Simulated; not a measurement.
# Mg2In, r2SCAN0: a self-consistent calculation at fixed positions

Program: an electronic-structure code (development build), plane waves with its own PAW datasets. The cell is a known structure type with other elements put in, then strained and with its atoms displaced. It was generated, and needn't be a real material.

## Input

Lengths are in Å, energies in eV and positions fractional. Keys for the starting density, mixing and convergence are left out.

```yaml
crystal:
  lattice:
    - [-0.003279, 3.384143, 3.380369]
    - [3.384234, -0.003712, 3.380802]
    - [3.377168, 3.37751, 0.003354]
  atoms:
    - { symbol: Mg, position: [0.26396, 0.248246, 0.236937] }
    - { symbol: Mg, position: [0.709866, 0.772521, 0.752451] }
    - { symbol: In, position: [0.024287, 0.997016, 0.991007] }
kpoints:
  mp_grid: { grid: [3, 3, 3], shift: [0, 0, 0] }
magnetization:
  spin_polarized: false
scf:
  occupations: { method: fermi_dirac }
hamiltonian:
  pseudopotentials: { kind: paw }
  xc: r2scan0
basis:
  ecutwfc: 500
```

## Result

The hybrid ran on the mesh above. Its free energy and density were then corrected to a 5×5×5 mesh, by adding the change that an r2SCAN run showed between the two meshes.

- Free energy: -9464.0815 eV per cell, -3154.6938 eV per atom (its zero depends on the PAW datasets)
- Valence electrons: 33
- k-points at the start of the run: 14
- Spin: not polarised

Electrons near each atom are the smooth valence density's integral over a sphere (radii in Å: Mg 1.40, In 1.40). The spheres may overlap, only waves up to 11 Å⁻¹ are summed, and the values aren't ionic charges.

| Atom | Electrons |
|---|---|
| Mg 1 | 8.85 |
| Mg 2 | 8.88 |
| In 3 | 11.63 |

Long-wave Fourier components of the smooth valence density, as the integral over the cell of the density times exp(-iG·r), in electrons:

| h k l | d, Å | Re | Im |
|---|---|---|---|
| 0 1 0 | 3.909 | 10.5 | 0.10 |
| 1 0 0 | 3.908 | 6.42 | -1.64 |
| 1 1 1 | 3.903 | 9.92 | -0.69 |
| 0 0 1 | 3.898 | 9.98 | 0.55 |
| 1 0 1 | 3.383 | -6.28 | -2.51 |
| 0 1 1 | 3.382 | -6.35 | 1.10 |
| 1 1 0 | 3.379 | -6.43 | -1.38 |
| 1 -1 0 | 2.396 | 18.0 | 0.79 |
| 1 2 1 | 2.392 | 18.7 | -0.54 |
| 2 1 1 | 2.392 | 18.0 | 0.29 |
| 0 1 -1 | 2.389 | 18.6 | -1.48 |
| 1 0 -1 | 2.389 | 18.1 | -0.62 |
| 1 1 2 | 2.388 | 18.6 | 0.94 |
| 0 2 1 | 2.042 | 2.45 | 0.69 |

This state isn't known to be the ground state.
